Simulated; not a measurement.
# Tb2Si2Te2, PBE: a self-consistent calculation at fixed positions

Program: an electronic-structure code (development build), plane waves with its own PAW datasets. The cell is a known structure type with other elements put in, then strained and with its atoms displaced. It was generated, and needn't be a real material.

## Input

Lengths are in Å, energies in eV and positions fractional. Keys for the starting density, mixing and convergence are left out.

```yaml
crystal:
  lattice:
    - [3.82983, 0.10359, -0.135758]
    - [0.10359, 3.816462, 0.007025]
    - [-0.359926, 0.018625, 10.106964]
  atoms:
    - { symbol: Tb, position: [0.01562, 0.49585, 0.192995] }
    - { symbol: Tb, position: [0.561623, 0.934225, 0.783306] }
    - { symbol: Si, position: [0.947596, 0.082357, 0.96909] }
    - { symbol: Si, position: [0.480357, 0.55952, 0.001486] }
    - { symbol: Te, position: [0.000969, 0.524846, 0.625358] }
    - { symbol: Te, position: [0.512775, 0.978611, 0.374315] }
kpoints:
  mp_grid: { grid: [5, 5, 2], shift: [0.5, 0.0, 0.5] }
magnetization:
  spin_polarized: true
scf:
  occupations: { method: cold, width: 0.2353 }
hamiltonian:
  pseudopotentials: { kind: paw }
  xc: pbe
basis:
  ecutwfc: 420
```

## Result

- Free energy: -35121.2607 eV per cell, -5853.5435 eV per atom (its zero depends on the PAW datasets)
- Energy extrapolated to zero smearing: -35121.2330 eV per cell
- Valence electrons: 78
- k-points at the start of the run: 25
- Spin: collinear
- Total spin moment of the cell: about 12.1 μB

Electrons near each atom are the smooth valence density's integral over a sphere (radii in Å: Tb 1.40, Si 1.40, Te 1.40). The spheres may overlap, only waves up to 11 Å⁻¹ are summed, and the values aren't ionic charges. The spin moments are the program's own, from other spheres that don't overlap.

| Atom | Electrons | Spin moment, μB |
|---|---|---|
| Tb 1 | 16.83 | 5.95 |
| Tb 2 | 17.01 | 5.90 |
| Si 3 | 3.51 | 0.00 |
| Si 4 | 3.43 | -0.01 |
| Te 5 | 14.15 | -0.03 |
| Te 6 | 14.07 | -0.03 |

Long-wave Fourier components of the smooth valence density, as its integral over the cell times exp(-iG·r), in electrons:

| h k l | d, Å | Re | Im |
|---|---|---|---|
| 0 0 1 | 10.088 | -4.20 | 1.39 |
| 0 0 2 | 5.044 | -20.9 | -2.90 |
| 1 0 0 | 3.818 | 0.85 | 5.02 |
| 0 1 0 | 3.812 | -1.20 | 8.11 |
| 1 0 -1 | 3.658 | 7.44 | 8.67 |
| 0 1 1 | 3.574 | -7.68 | 7.51 |
| 0 1 -1 | 3.558 | 3.25 | -10.3 |
| 1 0 1 | 3.490 | -3.57 | -7.69 |
| 0 0 3 | 3.363 | -1.09 | -3.42 |
| 1 0 -2 | 3.154 | 4.70 | 28.4 |
| 0 1 2 | 3.051 | -2.90 | 27.1 |
| 0 1 -2 | 3.032 | 0.53 | -35.5 |
| 1 0 2 | 2.945 | -2.45 | -32.6 |
| 1 1 0 | 2.774 | -37.2 | 1.07 |

This state isn't known to be the ground state. An open f shell has many self-consistent states, and a run often ends in a higher one.
